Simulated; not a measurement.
# AgTl3, HSE06: a self-consistent calculation at fixed positions

Program: an electronic-structure code (development build), plane waves with its own PAW datasets. The cell is a known structure type with other elements put in, at an estimated volume. It was generated, and needn't be a real material.

## Input

Lengths are in Å, energies in eV and positions fractional. Keys for the starting density, mixing and convergence are left out.

```yaml
crystal:
  lattice:
    - [5.200223, 0.0, 0.0]
    - [0.0, 5.200223, 0.0]
    - [0.0, 0.0, 4.53966]
  atoms:
    - { symbol: Ag, position: [0.0, 0.0, 0.0] }
    - { symbol: Tl, position: [0.5, 0.5, 0.0] }
    - { symbol: Tl, position: [0.0, 0.5, 0.5] }
    - { symbol: Tl, position: [0.5, 0.0, 0.5] }
kpoints:
  mp_grid: { grid: [2, 2, 3], shift: [0, 0, 0] }
magnetization:
  spin_polarized: false
scf:
  occupations: { method: cold, width: 0.0556 }
hamiltonian:
  pseudopotentials: { kind: paw }
  xc: hse06
basis:
  ecutwfc: 420
```

## Result

The hybrid ran on the mesh above. Its free energy and density were then corrected to a 4×4×4 mesh, by adding the change that a PBE run showed between the two meshes.

- Free energy: -41936.0654 eV per cell, -10484.0164 eV per atom (its zero depends on the PAW datasets)
- Valence electrons: 58
- k-points at the start of the run: 6
- Spin: not polarised

Electrons near each atom are the smooth valence density's integral over a sphere (radii in Å: Ag 1.40, Tl 1.40). The spheres may overlap, only waves up to 11 Å⁻¹ are summed, and the values aren't ionic charges.

| Atom | Electrons |
|---|---|
| Ag 1 | 17.88 |
| Tl 2 | 11.21 |
| Tl 3 | 11.19 |
| Tl 4 | 11.19 |

Long-wave Fourier components of the smooth valence density, as its integral over the cell times exp(-iG·r), in electrons:

| h k l | d, Å | Re | Im |
|---|---|---|---|
| 0 1 0 | 5.200 | 6.18 | 0.00 |
| 1 0 0 | 5.200 | 6.18 | 0.00 |
| 0 0 1 | 4.540 | 6.18 | 0.00 |
| 1 1 0 | 3.677 | 6.02 | 0.00 |
| 1 -1 0 | 3.677 | 6.02 | 0.00 |
| 0 1 1 | 3.420 | 5.94 | 0.00 |
| 0 1 -1 | 3.420 | 5.94 | 0.00 |
| 1 0 1 | 3.420 | 5.94 | 0.00 |
| 1 0 -1 | 3.420 | 5.94 | 0.00 |
| 1 1 1 | 2.857 | 31.8 | 0.00 |
| 1 1 -1 | 2.857 | 31.8 | 0.00 |
| 1 -1 1 | 2.857 | 31.8 | 0.00 |
| 1 -1 -1 | 2.857 | 31.8 | 0.00 |
| 0 2 0 | 2.600 | 28.8 | 0.00 |

This state isn't known to be the ground state.
